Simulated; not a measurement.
# CoSi5Sr, PBE: a self-consistent calculation at fixed positions

Program: an electronic-structure code (development build), plane waves with its own PAW datasets. The cell is a known structure type with other elements put in, at an estimated volume. It was generated, and needn't be a real material.

## Input

Lengths are in Å, energies in eV and positions fractional. Keys for the starting density, mixing and convergence are left out.

```yaml
crystal:
  lattice:
    - [4.135733, 0.0, 0.0]
    - [0.0, 4.135733, 0.0]
    - [0.0, 0.0, 6.569017]
  atoms:
    - { symbol: Co, position: [0.0, 0.0, 0.5] }
    - { symbol: Si, position: [0.5, 0.5, 0.0] }
    - { symbol: Sr, position: [0.0, 0.0, 0.0] }
    - { symbol: Si, position: [0.0, 0.5, 0.3082] }
    - { symbol: Si, position: [0.5, 0.0, 0.3082] }
    - { symbol: Si, position: [0.0, 0.5, 0.6918] }
    - { symbol: Si, position: [0.5, 0.0, 0.6918] }
kpoints:
  mp_grid: { grid: [4, 4, 3], shift: [0.0, 0.0, 0.0] }
magnetization:
  spin_polarized: false
scf:
  occupations: { method: fermi_dirac }
  lower_state_search: "off"
hamiltonian:
  pseudopotentials: { kind: paw }
  xc: pbe
basis:
  ecutwfc: 420
```

## Result

- Free energy: -11849.5885 eV per cell, -1692.7984 eV per atom (its zero depends on the PAW datasets)
- Energy extrapolated to zero smearing: -11849.5509 eV per cell
- Valence electrons: 47
- k-points at the start of the run: 12
- Spin: not polarised

Electrons near each atom are the smooth valence density's integral over a sphere (radii in Å: Co 1.39, Si 1.40, Sr 1.40). The spheres may overlap, only waves up to 11 Å⁻¹ are summed, and the values aren't ionic charges.

| Atom | Electrons |
|---|---|
| Co 1 | 17.26 |
| Si 2 | 3.19 |
| Sr 3 | 8.48 |
| Si 4 | 3.36 |
| Si 5 | 3.36 |
| Si 6 | 3.36 |
| Si 7 | 3.36 |

Long-wave Fourier components of the smooth valence density, as its integral over the cell times exp(-iG·r), in electrons:

| h k l | d, Å | Re | Im |
|---|---|---|---|
| 0 0 1 | 6.569 | -8.85 | 0.00 |
| 0 1 0 | 4.136 | 18.8 | 0.00 |
| 1 0 0 | 4.136 | 18.8 | 0.00 |
| 0 1 1 | 3.500 | -9.59 | 0.00 |
| 0 1 -1 | 3.500 | -9.59 | 0.00 |
| 1 0 1 | 3.500 | -9.59 | 0.00 |
| 1 0 -1 | 3.500 | -9.59 | 0.00 |
| 0 0 2 | 3.284 | 15.8 | 0.00 |
| 1 1 0 | 2.924 | 14.0 | 0.00 |
| 1 -1 0 | 2.924 | 14.0 | 0.00 |
| 1 1 1 | 2.672 | -6.26 | 0.00 |
| 1 1 -1 | 2.672 | -6.26 | 0.00 |
| 1 -1 1 | 2.672 | -6.26 | 0.00 |
| 1 -1 -1 | 2.672 | -6.26 | 0.00 |

This state isn't known to be the ground state.
